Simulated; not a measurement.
# MgCl2O2H4, BLYP: a self-consistent calculation at fixed positions

Program: an electronic-structure code (development build), plane waves with its own PAW datasets. The cell is strained, with displaced atoms. It was generated, and needn't be a real material.

## Input

Lengths are in Å, energies in eV and positions fractional. Keys for the starting density, mixing and convergence are left out.

```yaml
crystal:
  lattice:
    - [3.820567, 4.415833, 0.042362]
    - [3.784155, -4.384365, 0.056555]
    - [0.53662, 0.008403, -3.671913]
  atoms:
    - { symbol: Mg, position: [0.007788, 0.993652, 0.002655] }
    - { symbol: Cl, position: [0.236936, 0.243186, 0.430372] }
    - { symbol: Cl, position: [0.755238, 0.765242, 0.570378] }
    - { symbol: O, position: [0.233537, 0.768861, 0.011496] }
    - { symbol: O, position: [0.750032, 0.261141, 0.002251] }
    - { symbol: H, position: [0.39805, 0.76302, 0.868944] }
    - { symbol: H, position: [0.206499, 0.591615, 0.135853] }
    - { symbol: H, position: [0.599902, 0.235098, 0.129814] }
    - { symbol: H, position: [0.763052, 0.380555, 0.844129] }
kpoints:
  mp_grid: { grid: [3, 3, 5], shift: [0.0, 0.0, 0.5] }
magnetization:
  spin_polarized: false
scf:
  occupations: { method: fermi_dirac }
  lower_state_search: "off"
hamiltonian:
  pseudopotentials: { kind: paw }
  xc: blyp
basis:
  ecutwfc: 420
```

## Result

- Free energy: -5304.5337 eV per cell, -589.3926 eV per atom (its zero depends on the PAW datasets)
- Energy extrapolated to zero smearing: -5304.5337 eV per cell
- Valence electrons: 40
- k-points at the start of the run: 23
- Spin: not polarised

Electrons near each atom are the smooth valence density's integral over a sphere (radii in Å: Mg 1.40, Cl 1.28, O 0.95, H 0.66). The spheres may overlap, only waves up to 11 Å⁻¹ are summed, and the values aren't ionic charges.

| Atom | Electrons |
|---|---|
| Mg 1 | 9.02 |
| Cl 2 | 6.25 |
| Cl 3 | 6.24 |
| O 4 | 5.87 |
| O 5 | 6.13 |
| H 6 | 0.83 |
| H 7 | 0.81 |
| H 8 | 1.11 |
| H 9 | 1.38 |

Long-wave Fourier components of the smooth valence density, as its integral over the cell times exp(-iG·r), in electrons:

| h k l | d, Å | Re | Im |
|---|---|---|---|
| 1 0 0 | 5.747 | 8.95 | -0.31 |
| 0 1 0 | 5.704 | 8.67 | 0.19 |
| 1 -1 0 | 4.400 | 5.87 | -1.76 |
| 1 1 0 | 3.769 | 9.89 | -0.39 |
| 0 0 1 | 3.679 | 10.9 | -0.51 |
| 1 0 1 | 3.254 | 2.86 | -0.59 |
| 0 1 1 | 3.238 | 3.21 | 0.16 |
| 1 0 -1 | 2.963 | 10.3 | 0.00 |
| 0 1 -1 | 2.963 | 9.29 | 0.24 |
| 2 0 0 | 2.874 | -9.11 | -2.08 |
| 0 2 0 | 2.852 | -8.97 | 2.60 |
| 1 -1 1 | 2.827 | -8.58 | -1.94 |
| 1 1 1 | 2.825 | 22.6 | -0.71 |
| 1 -1 -1 | 2.817 | -8.28 | -2.40 |

This state isn't known to be the ground state.
